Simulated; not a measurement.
# EuN, r2SCAN: a self-consistent calculation at fixed positions

Program: an electronic-structure code (development build), plane waves with its own PAW datasets. The cell is strained, with displaced atoms. It was generated, and needn't be a real material.

## Input

Lengths are in Å, energies in eV and positions fractional. Keys for the starting density, mixing and convergence are left out.

```yaml
crystal:
  lattice:
    - [0.011864, 2.417958, 2.415846]
    - [2.422447, 0.009951, 2.41776]
    - [2.424163, 2.421587, 0.008234]
  atoms:
    - { symbol: Eu, position: [0.968352, 0.005697, 0.923432] }
    - { symbol: "N", position: [0.507679, 0.586785, 0.482156] }
kpoints:
  mp_grid: { grid: [6, 6, 6], shift: [0.0, 0.0, 0.5] }
magnetization:
  spin_polarized: true
scf:
  occupations: { method: gaussian, width: 0.0809 }
hamiltonian:
  pseudopotentials: { kind: paw }
  xc: r2scan
basis:
  ecutwfc: 500
```

## Result

- Free energy: -9166.4346 eV per cell, -4583.2173 eV per atom (its zero depends on the PAW datasets)
- Energy extrapolated to zero smearing: -9166.4313 eV per cell
- Valence electrons: 22
- k-points at the start of the run: 108
- Spin: collinear
- Total spin moment of the cell: about 6.0 μB

Electrons near each atom are the smooth valence density's integral over a sphere (radii in Å: Eu 1.40, N 1.02). The spheres may overlap, only waves up to 11 Å⁻¹ are summed, and the values aren't ionic charges. The spin moments are the program's own, from other spheres that don't overlap.

| Atom | Electrons | Spin moment, μB |
|---|---|---|
| Eu 1 | 15.24 | 5.94 |
| N 2 | 5.00 | -0.34 |

Long-wave Fourier components of the smooth valence density, as its integral over the cell times exp(-iG·r), in electrons:

| h k l | d, Å | Re | Im |
|---|---|---|---|
| 1 1 1 | 2.800 | 4.31 | 7.01 |
| 0 0 1 | 2.787 | 4.69 | 3.80 |
| 0 1 0 | 2.785 | 6.17 | 1.39 |
| 1 0 0 | 2.782 | 5.50 | 1.93 |
| 0 1 1 | 2.417 | 9.54 | 2.07 |
| 1 0 1 | 2.415 | 8.84 | 4.99 |
| 1 1 0 | 2.413 | 9.93 | -0.39 |
| 1 1 2 | 1.713 | 3.25 | 3.36 |
| 1 2 1 | 1.711 | 4.31 | 1.19 |
| 2 1 1 | 1.709 | 4.14 | 2.46 |
| 0 1 -1 | 1.704 | 4.87 | -3.01 |
| 1 0 -1 | 1.704 | 5.55 | -1.42 |
| 1 -1 0 | 1.704 | 5.44 | 1.69 |
| 1 2 2 | 1.462 | 0.85 | 3.37 |

This state isn't known to be the ground state.
